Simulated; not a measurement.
# Ti2Se2, r2SCAN +U: a self-consistent calculation at fixed positions

Program: an electronic-structure code (development build), plane waves with its own PAW datasets. The cell is a known structure type with other elements put in, at an estimated volume. It was generated, and needn't be a real material.

## Input

Lengths are in Å, energies in eV and positions fractional. Keys for the starting density, mixing and convergence are left out.

```yaml
crystal:
  lattice:
    - [2.74180845, 2.74180845, 0.0]
    - [-2.74180845, 2.74180845, 0.0]
    - [0.0, 0.0, 5.48361691]
  atoms:
    - { symbol: Ti, position: [0.0, 0.0, 0.0], spin: 2.0 }
    - { symbol: Ti, position: [0.5, 0.5, 0.5], spin: -2.0 }
    - { symbol: Se, position: [0.0, 0.0, 0.5] }
    - { symbol: Se, position: [0.5, 0.5, 0.0] }
kpoints:
  mp_grid: { grid: [5, 5, 4], shift: [0.5, 0.5, 0.0] }
magnetization:
  spin_polarized: true
scf:
  occupations: { method: fermi_dirac, width: 0.0554 }
hamiltonian:
  pseudopotentials: { kind: paw }
  xc: r2scan
  hubbard:
    projectors: all-electron-ortho-atomic
    sites: [{ species: Ti, l: d, u_eff: 6.53 }]
basis:
  ecutwfc: 500
```

## Result

- Free energy: -15964.8923 eV per cell, -3991.2231 eV per atom (its zero depends on the PAW datasets)
- Energy extrapolated to zero smearing: -15964.8923 eV per cell
- Valence electrons: 56
- k-points at the start of the run: 51 (the crystal's symmetry wasn't imposed)
- Spin: collinear
- Total spin moment of the cell: about 0.0 μB

Electrons near each atom are the smooth valence density's integral over a sphere (radii in Å: Ti 1.40, Se 1.40). The spheres may overlap, only waves up to 11 Å⁻¹ are summed, and the values aren't ionic charges. The spin moments are the program's own, from other spheres that don't overlap.

| Atom | Electrons | Spin moment, μB |
|---|---|---|
| Ti 1 | 10.58 | 1.67 |
| Ti 2 | 10.58 | -1.67 |
| Se 3 | 15.39 | 0.00 |
| Se 4 | 15.39 | 0.00 |

Long-wave Fourier components of the smooth valence density, as the integral over the cell of the density times exp(-iG·r), in electrons:

| h k l | d, Å | Re | Im |
|---|---|---|---|
| 0 1 1 | 3.166 | -7.63 | 0.00 |
| 0 1 -1 | 3.166 | -7.63 | 0.00 |
| 1 0 1 | 3.166 | -7.54 | 0.00 |
| 1 0 -1 | 3.166 | -7.63 | 0.00 |
| 0 0 2 | 2.742 | 34.1 | 0.00 |
| 1 1 0 | 2.742 | 34.2 | 0.00 |
| 1 -1 0 | 2.742 | 34.2 | 0.00 |
| 1 1 2 | 1.939 | 24.7 | 0.00 |
| 1 1 -2 | 1.939 | 24.3 | 0.00 |
| 1 -1 2 | 1.939 | 24.7 | 0.00 |
| 1 -1 -2 | 1.939 | 24.3 | 0.00 |
| 0 2 0 | 1.939 | 24.3 | 0.00 |
| 2 0 0 | 1.939 | 24.7 | 0.00 |
| 0 1 3 | 1.653 | -5.07 | 0.00 |

This state isn't known to be the ground state.
